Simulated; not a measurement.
# F2P2S6, BLYP: a self-consistent calculation at fixed positions

Program: an electronic-structure code (development build), plane waves with its own PAW datasets. The cell is a known structure type with other elements put in, at an estimated volume, with no exact symmetry. It was generated, and needn't be a real material.

## Input

Lengths are in Å, energies in eV and positions fractional. Keys for the starting density, mixing and convergence are left out.

```yaml
crystal:
  lattice:
    - [5.30088119, 3.46142209, -0.01378984]
    - [5.228032, -3.34585808, 0.01417964]
    - [3.59525961, 0.06064852, -5.08404675]
  atoms:
    - { symbol: F, position: [0.237872, 0.76343, 0.002041] }
    - { symbol: F, position: [0.753238, 0.253522, 0.99878] }
    - { symbol: P, position: [0.154616, 0.161471, 0.415262] }
    - { symbol: P, position: [0.846172, 0.851338, 0.574121] }
    - { symbol: S, position: [0.783592, 0.227758, 0.488048] }
    - { symbol: S, position: [0.223135, 0.765108, 0.503388] }
    - { symbol: S, position: [0.205835, 0.191636, 0.672652] }
    - { symbol: S, position: [0.80594, 0.793417, 0.331605] }
    - { symbol: S, position: [0.322092, 0.321125, 0.060514] }
    - { symbol: S, position: [0.676502, 0.682189, 0.942435] }
kpoints:
  mp_grid: { grid: [4, 4, 4], shift: [0.5, 0.5, 0.5] }
magnetization:
  spin_polarized: false
scf:
  occupations: { method: gaussian, width: 0.0278 }
  lower_state_search: "off"
hamiltonian:
  pseudopotentials: { kind: paw }
  xc: blyp
basis:
  ecutwfc: 420
```

## Result

- Free energy: -8573.0423 eV per cell, -857.3042 eV per atom (its zero depends on the PAW datasets)
- Energy extrapolated to zero smearing: -8573.0398 eV per cell
- Valence electrons: 60
- k-points at the start of the run: 32
- Spin: not polarised

Electrons near each atom are the smooth valence density's integral over a sphere (radii in Å: F 0.96, P 1.39, S 1.32). The spheres may overlap, only waves up to 11 Å⁻¹ are summed, and the values aren't ionic charges.

| Atom | Electrons |
|---|---|
| F 1 | 6.54 |
| F 2 | 6.54 |
| P 3 | 6.14 |
| P 4 | 6.18 |
| S 5 | 5.60 |
| S 6 | 5.49 |
| S 7 | 5.44 |
| S 8 | 5.50 |
| S 9 | 5.45 |
| S 10 | 5.33 |

Long-wave Fourier components of the smooth valence density, as its integral over the cell times exp(-iG·r), in electrons:

| h k l | d, Å | Re | Im |
|---|---|---|---|
| 1 0 0 | 5.370 | 5.17 | -0.16 |
| 0 1 0 | 5.303 | 4.44 | 0.01 |
| 0 0 1 | 5.084 | 2.22 | -0.50 |
| 1 1 1 | 5.001 | 8.75 | -0.56 |
| 1 0 1 | 4.639 | -6.71 | -0.42 |
| 0 1 1 | 4.550 | -6.65 | 0.19 |
| 1 1 0 | 4.298 | 6.91 | -0.22 |
| 1 -1 0 | 3.403 | -0.86 | -0.93 |
| 0 1 -1 | 3.159 | -6.25 | -0.31 |
| 1 0 -1 | 3.158 | -6.88 | 0.19 |
| 2 1 1 | 3.146 | 7.00 | -0.05 |
| 1 1 2 | 3.112 | 18.4 | 0.02 |
| 1 2 1 | 3.091 | 7.22 | -0.35 |
| 2 0 1 | 2.844 | -3.55 | -0.98 |

This state isn't known to be the ground state.
